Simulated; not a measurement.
# Sc3RuO4, PBEsol with spin-orbit coupling: a self-consistent calculation at fixed positions

Program: an electronic-structure code (development build), plane waves with its own PAW datasets. The cell is a known structure type with other elements put in, at an estimated volume. It was generated, and needn't be a real material.

## Input

Lengths are in Å, energies in eV and positions fractional. Keys for the starting density, mixing and convergence are left out.

```yaml
crystal:
  lattice:
    - [0.0, 4.543161, 0.0]
    - [3.350799, 0.0, 0.0]
    - [1.6754, 2.271581, -6.266936]
  atoms:
    - { symbol: Sc, position: [0.5, 0.0, 0.0] }
    - { symbol: Sc, position: [0.19002, 0.19002, 0.61996] }
    - { symbol: Sc, position: [0.80998, 0.80998, 0.38004] }
    - { symbol: Ru, position: [0.0, 0.5, 0.0], spin: 2, spin_axis: [0.24376, 0.3305, -0.91179] }
    - { symbol: O, position: [0.5298, 0.3708, 0.2584] }
    - { symbol: O, position: [0.2118, 0.3708, 0.2584] }
    - { symbol: O, position: [0.4702, 0.6292, 0.7416] }
    - { symbol: O, position: [0.7882, 0.6292, 0.7416] }
kpoints:
  mp_grid: { grid: [4, 6, 3], shift: [0.0, 0.0, 0.0] }
magnetization:
  noncollinear: true
  spin_orbit: true
scf:
  occupations: { method: fermi_dirac }
hamiltonian:
  pseudopotentials: { kind: paw_fr }
  xc: pbesol
total_charge: -1
basis:
  ecutwfc: 420
```

## Result

- Free energy: -14377.7012 eV per cell, -1797.2126 eV per atom (its zero depends on the PAW datasets)
- Energy extrapolated to zero smearing: -14377.6096 eV per cell
- Valence electrons: 74
- k-points at the start of the run: 38
- Spin: spinor wavefunctions
- Total spin moment of the cell: about (0.0, 0.0, -0.1) μB

Electrons near each atom are the smooth valence density's integral over a sphere (radii in Å: Sc 1.40, Ru 1.40, O 0.95). The spheres may overlap, only waves up to 11 Å⁻¹ are summed, and the values aren't ionic charges. The spin moments are the program's own, under a smooth weight round each atom that overlaps its neighbours', so an atom can show some of a neighbour's spin and they needn't add up to the total.

| Atom | Electrons | Spin moment (x, y, z), μB |
|---|---|---|
| Sc 1 | 9.84 | 0.00, 0.00, 0.00 |
| Sc 2 | 9.83 | 0.00, 0.00, 0.00 |
| Sc 3 | 9.83 | 0.00, 0.00, 0.00 |
| Ru 4 | 15.44 | 0.01, 0.02, -0.05 |
| O 5 | 5.80 | 0.00, 0.00, 0.00 |
| O 6 | 5.80 | 0.00, 0.00, 0.00 |
| O 7 | 5.80 | 0.00, 0.00, 0.00 |
| O 8 | 5.80 | 0.00, 0.00, 0.00 |

Long-wave Fourier components of the smooth valence density, as its integral over the cell times exp(-iG·r), in electrons:

| h k l | d, Å | Re | Im |
|---|---|---|---|
| 0 0 1 | 6.267 | 8.65 | 0.00 |
| 1 0 1 | 4.271 | 2.87 | 0.00 |
| 1 0 0 | 4.271 | 2.87 | 0.00 |
| 0 1 1 | 3.237 | -11.0 | 0.00 |
| 0 1 0 | 3.237 | -11.0 | 0.00 |
| 0 0 2 | 3.134 | -0.02 | 0.00 |
| 1 0 2 | 3.075 | -1.07 | 0.00 |
| 1 0 -1 | 3.075 | -1.07 | 0.00 |
| 1 -1 0 | 2.697 | 5.67 | 0.00 |
| 1 1 1 | 2.697 | 5.67 | 0.00 |
| 0 1 2 | 2.614 | -0.95 | 0.00 |
| 0 1 -1 | 2.614 | -0.95 | 0.00 |
| 1 1 2 | 2.477 | -21.2 | 0.00 |
| 1 -1 -1 | 2.477 | -21.2 | 0.00 |

This state isn't known to be the ground state.
